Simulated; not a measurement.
# Zr6, BLYP: a self-consistent calculation at fixed positions

Program: an electronic-structure code (development build), plane waves with its own PAW datasets. The system is an isolated atom, molecule or cluster in a periodic box.

## Input

Lengths are in Å, energies in eV and positions fractional. Keys for the starting density, mixing and convergence are left out.

```yaml
crystal:
  lattice:
    - [13.519307, 0.0, 0.0]
    - [0.0, 14.162678, 0.0]
    - [0.0, 0.0, 15.77945]
  atoms:
    - { symbol: Zr, position: [0.498732736, 0.428815545, 0.499966535] }
    - { symbol: Zr, position: [0.409018147, 0.415444733, 0.331078892] }
    - { symbol: Zr, position: [0.613571709, 0.487608495, 0.345887884] }
    - { symbol: Zr, position: [0.386428291, 0.368873934, 0.65062358] }
    - { symbol: Zr, position: [0.540420863, 0.631126066, 0.471505969] }
    - { symbol: Zr, position: [0.593180169, 0.43350507, 0.668921108] }
kpoints:
  mp_grid: { grid: [1, 1, 1], shift: [0.0, 0.0, 0.0] }
magnetization:
  spin_polarized: false
scf:
  occupations: { method: fermi_dirac, width: 0.089 }
  lower_state_search: "off"
hamiltonian:
  pseudopotentials: { kind: paw }
  xc: blyp
basis:
  ecutwfc: 420
```

## Result

- Free energy: -25162.3833 eV per cell, -4193.7306 eV per atom (its zero depends on the PAW datasets)
- Energy extrapolated to zero smearing: -25162.0366 eV per cell
- Valence electrons: 72
- k-points at the start of the run: 1
- Spin: not polarised

Electrons near each atom are the smooth valence density's integral over a sphere (radii in Å: Zr 1.40). The spheres may overlap, only waves up to 11 Å⁻¹ are summed, and the values aren't ionic charges.

| Atom | Electrons |
|---|---|
| Zr 1 | 10.10 |
| Zr 2 | 9.90 |
| Zr 3 | 9.98 |
| Zr 4 | 9.90 |
| Zr 5 | 9.88 |
| Zr 6 | 9.90 |

Long-wave Fourier components of the smooth valence density, as its integral over the cell times exp(-iG·r), in electrons:

| h k l | d, Å | Re | Im |
|---|---|---|---|
| 0 0 1 | 15.779 | -47.9 | -2.22 |
| 0 1 0 | 14.163 | -58.1 | -16.4 |
| 1 0 0 | 13.519 | -59.3 | 2.90 |
| 0 1 1 | 10.540 | 44.6 | 11.0 |
| 0 1 -1 | 10.540 | 31.8 | 3.29 |
| 1 0 1 | 10.267 | 42.5 | -0.49 |
| 1 0 -1 | 10.267 | 38.8 | -4.72 |
| 1 1 0 | 9.779 | 40.5 | 7.82 |
| 1 -1 0 | 9.779 | 55.2 | -16.7 |
| 1 1 1 | 8.312 | -33.2 | -4.77 |
| 1 1 -1 | 8.312 | -21.7 | 0.71 |
| 1 -1 1 | 8.312 | -33.3 | 4.71 |
| 1 -1 -1 | 8.312 | -41.3 | 11.8 |
| 0 0 2 | 7.890 | 2.76 | 3.62 |

This state isn't known to be the ground state.
